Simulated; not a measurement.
# KAlS2O8, r2SCAN: a self-consistent calculation at fixed positions

Program: an electronic-structure code (development build), plane waves with its own PAW datasets. The cell is a slab in vacuum. It was generated, and needn't be a real material.

## Input

Lengths are in Å, energies in eV and positions fractional. Keys for the starting density, mixing and convergence are left out.

```yaml
crystal:
  lattice:
    - [4.663877, 0.0, 0.0]
    - [-2.335274, -8.970753, 0.0]
    - [0.0, 0.0, 19.6221986]
  atoms:
    - { symbol: K, position: [0.932325, 0.04091, 0.44823479] }
    - { symbol: Al, position: [0.693445, 0.627133, 0.52453458] }
    - { symbol: S, position: [0.369192, 0.942871, 0.53963619] }
    - { symbol: S, position: [0.079107, 0.3718, 0.51529394] }
    - { symbol: O, position: [0.468429, 0.094999, 0.50733575] }
    - { symbol: O, position: [0.964441, 0.181599, 0.55692892] }
    - { symbol: O, position: [0.027056, 0.853652, 0.56233192] }
    - { symbol: O, position: [0.92447, 0.689362, 0.43318286] }
    - { symbol: O, position: [0.437451, 0.786187, 0.50001424] }
    - { symbol: O, position: [0.27126, 0.375613, 0.43503474] }
    - { symbol: O, position: [0.335297, 0.490242, 0.56681715] }
    - { symbol: O, position: [0.840682, 0.425922, 0.50967893] }
kpoints:
  mp_grid: { grid: [4, 2, 1], shift: [0.0, 0.0, 0.0] }
magnetization:
  spin_polarized: false
scf:
  occupations: { method: fermi_dirac }
  lower_state_search: "off"
hamiltonian:
  pseudopotentials: { kind: paw }
  xc: r2scan
efield:
  axis: 3
  dipole_correction: true
basis:
  ecutwfc: 500
```

## Result

- Free energy: -8429.3061 eV per cell, -702.4422 eV per atom (its zero depends on the PAW datasets)
- Energy extrapolated to zero smearing: -8429.1749 eV per cell
- Valence electrons: 72
- k-points at the start of the run: 6
- Spin: not polarised

Electrons near each atom are the smooth valence density's integral over a sphere (radii in Å: K 1.40, Al 1.40, S 1.32, O 0.95). The spheres may overlap, only waves up to 11 Å⁻¹ are summed, and the values aren't ionic charges.

| Atom | Electrons |
|---|---|
| K 1 | 7.88 |
| Al 2 | 1.78 |
| S 3 | 6.96 |
| S 4 | 7.77 |
| O 5 | 5.78 |
| O 6 | 5.44 |
| O 7 | 5.64 |
| O 8 | 5.31 |
| O 9 | 5.58 |
| O 10 | 5.47 |
| O 11 | 5.68 |
| O 12 | 6.14 |

Long-wave Fourier components of the smooth valence density, as its integral over the cell times exp(-iG·r), in electrons:

| h k l | d, Å | Re | Im |
|---|---|---|---|
| 0 0 1 | 19.622 | -68.0 | 2.25 |
| 0 0 2 | 9.811 | 56.8 | -4.19 |
| 0 1 0 | 8.971 | 2.23 | -2.38 |
| 0 1 1 | 8.159 | -2.04 | 3.04 |
| 0 1 -1 | 8.159 | -2.65 | 1.79 |
| 0 1 2 | 6.620 | 2.03 | -3.57 |
| 0 1 -2 | 6.620 | 3.20 | -1.44 |
| 0 0 3 | 6.541 | -41.0 | 5.62 |
| 0 1 3 | 5.285 | -2.03 | 3.75 |
| 0 1 -3 | 5.285 | -3.72 | 1.34 |
| 0 0 4 | 4.905 | 23.9 | -6.43 |
| 1 -1 0 | 4.514 | 1.75 | 6.48 |
| 1 0 0 | 4.513 | 10.9 | -6.72 |
| 0 2 0 | 4.485 | 5.13 | 7.01 |

This state isn't known to be the ground state.
